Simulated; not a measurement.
# MnTiO2, a composed functional: a self-consistent calculation at fixed positions

Program: an electronic-structure code (development build), plane waves with its own PAW datasets. The cell is a known structure type with other elements put in, at an estimated volume. It was generated, and needn't be a real material.

## Input

Lengths are in Å, energies in eV and positions fractional. Keys for the starting density, mixing and convergence are left out.

```yaml
crystal:
  lattice:
    - [0.77994999, -2.96981451, 0.0]
    - [0.0, 1.58732245, -2.62841572]
    - [5.2641318, 2.96981451, 0.0]
  atoms:
    - { symbol: Mn, position: [0.0, 0.0, 0.0] }
    - { symbol: Ti, position: [0.5, 0.5, 0.5] }
    - { symbol: O, position: [0.1111, 0.8889, 0.3333] }
    - { symbol: O, position: [0.8889, 0.1111, 0.6667] }
kpoints:
  mp_grid: { grid: [7, 7, 3], shift: [0.5, 0.5, 0.0] }
magnetization:
  spin_polarized: false
scf:
  occupations: { method: fermi_dirac }
  lower_state_search: "off"
hamiltonian:
  pseudopotentials: { kind: paw }
  xc: { exchange: pbe, correlation: lyp }
basis:
  ecutwfc: 420
```

## Result

- Free energy: -7538.4282 eV per cell, -1884.6070 eV per atom (its zero depends on the PAW datasets)
- Energy extrapolated to zero smearing: -7538.3140 eV per cell
- Valence electrons: 39
- k-points at the start of the run: 44
- Spin: not polarised

Electrons near each atom are the smooth valence density's integral over a sphere (radii in Å: Mn 1.40, Ti 1.40, O 0.95). The spheres may overlap, only waves up to 11 Å⁻¹ are summed, and the values aren't ionic charges.

| Atom | Electrons |
|---|---|
| Mn 1 | 14.56 |
| Ti 2 | 11.67 |
| O 3 | 5.81 |
| O 4 | 5.81 |

Long-wave Fourier components of the smooth valence density, as its integral over the cell times exp(-iG·r), in electrons:

| h k l | d, Å | Re | Im |
|---|---|---|---|
| 0 0 1 | 5.778 | -2.26 | 0.00 |
| 0 0 2 | 2.889 | 12.9 | 0.00 |
| 0 1 0 | 2.628 | 9.21 | 0.00 |
| 1 -1 -1 | 2.628 | 9.22 | 0.00 |
| 1 0 0 | 2.628 | 9.21 | 0.00 |
| 0 1 1 | 2.542 | 16.9 | 0.00 |
| 1 -1 0 | 2.542 | 16.9 | 0.00 |
| 1 0 -1 | 2.542 | 16.9 | 0.00 |
| 1 -1 -2 | 2.267 | 7.35 | 0.00 |
| 0 1 -1 | 2.267 | 7.35 | 0.00 |
| 1 0 1 | 2.267 | 7.35 | 0.00 |
| 1 -1 1 | 2.110 | -3.41 | 0.00 |
| 0 1 2 | 2.110 | -3.42 | 0.00 |
| 1 0 -2 | 2.110 | -3.42 | 0.00 |

This state isn't known to be the ground state.
